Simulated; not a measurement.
# Na2O2Pt, PBE: a self-consistent calculation at fixed positions

Program: an electronic-structure code (development build), plane waves with its own PAW datasets. The cell matches entry 1539405 of the Crystallography Open Database, at 0.983 times its volume per atom.

## Input

Lengths are in Å, energies in eV and positions fractional. Keys for the starting density, mixing and convergence are left out.

```yaml
crystal:
  lattice:
    - [0.0, 3.101181, 0.0]
    - [4.558806, 0.0, 0.0]
    - [2.279403, 1.550591, -4.766612]
  atoms:
    - { symbol: Na, position: [0.32, 0.32, 0.36] }
    - { symbol: Na, position: [0.68, 0.68, 0.64] }
    - { symbol: O, position: [0.36, 0.86, 0.28] }
    - { symbol: O, position: [0.64, 0.14, 0.72] }
    - { symbol: Pt, position: [0.0, 0.0, 0.0] }
kpoints:
  mp_grid: { grid: [6, 5, 4], shift: [0.0, 0.5, 0.0] }
magnetization:
  spin_polarized: false
scf:
  occupations: { method: fermi_dirac }
  lower_state_search: "off"
hamiltonian:
  pseudopotentials: { kind: paw }
  xc: pbe
basis:
  ecutwfc: 420
```

## Result

- Free energy: -16631.1754 eV per cell, -3326.2351 eV per atom (its zero depends on the PAW datasets)
- Energy extrapolated to zero smearing: -16631.1754 eV per cell
- Valence electrons: 48
- k-points at the start of the run: 62
- Spin: not polarised

Electrons near each atom are the smooth valence density's integral over a sphere (radii in Å: Na 1.40, O 0.95, Pt 1.40). The spheres may overlap, only waves up to 11 Å⁻¹ are summed, and the values aren't ionic charges.

| Atom | Electrons |
|---|---|
| Na 1 | 8.49 |
| Na 2 | 8.49 |
| O 3 | 5.69 |
| O 4 | 5.69 |
| Pt 5 | 17.26 |

Long-wave Fourier components of the smooth valence density, as its integral over the cell times exp(-iG·r), in electrons:

| h k l | d, Å | Re | Im |
|---|---|---|---|
| 0 0 1 | 4.767 | 2.55 | 0.00 |
| 0 1 0 | 4.113 | 13.8 | 0.00 |
| 0 1 1 | 4.113 | 13.8 | 0.00 |
| 1 0 0 | 2.949 | -0.55 | 0.00 |
| 1 0 1 | 2.949 | -0.55 | 0.00 |
| 0 1 2 | 2.607 | 14.3 | 0.00 |
| 0 1 -1 | 2.607 | 14.3 | 0.00 |
| 1 -1 0 | 2.564 | 13.7 | 0.00 |
| 1 1 1 | 2.564 | 13.7 | 0.00 |
| 0 0 2 | 2.383 | -0.62 | 0.00 |
| 0 2 1 | 2.279 | 26.0 | 0.00 |
| 1 1 0 | 2.258 | 1.82 | 0.00 |
| 1 1 2 | 2.258 | 1.82 | 0.00 |
| 1 -1 1 | 2.258 | 1.82 | 0.00 |

This state isn't known to be the ground state.
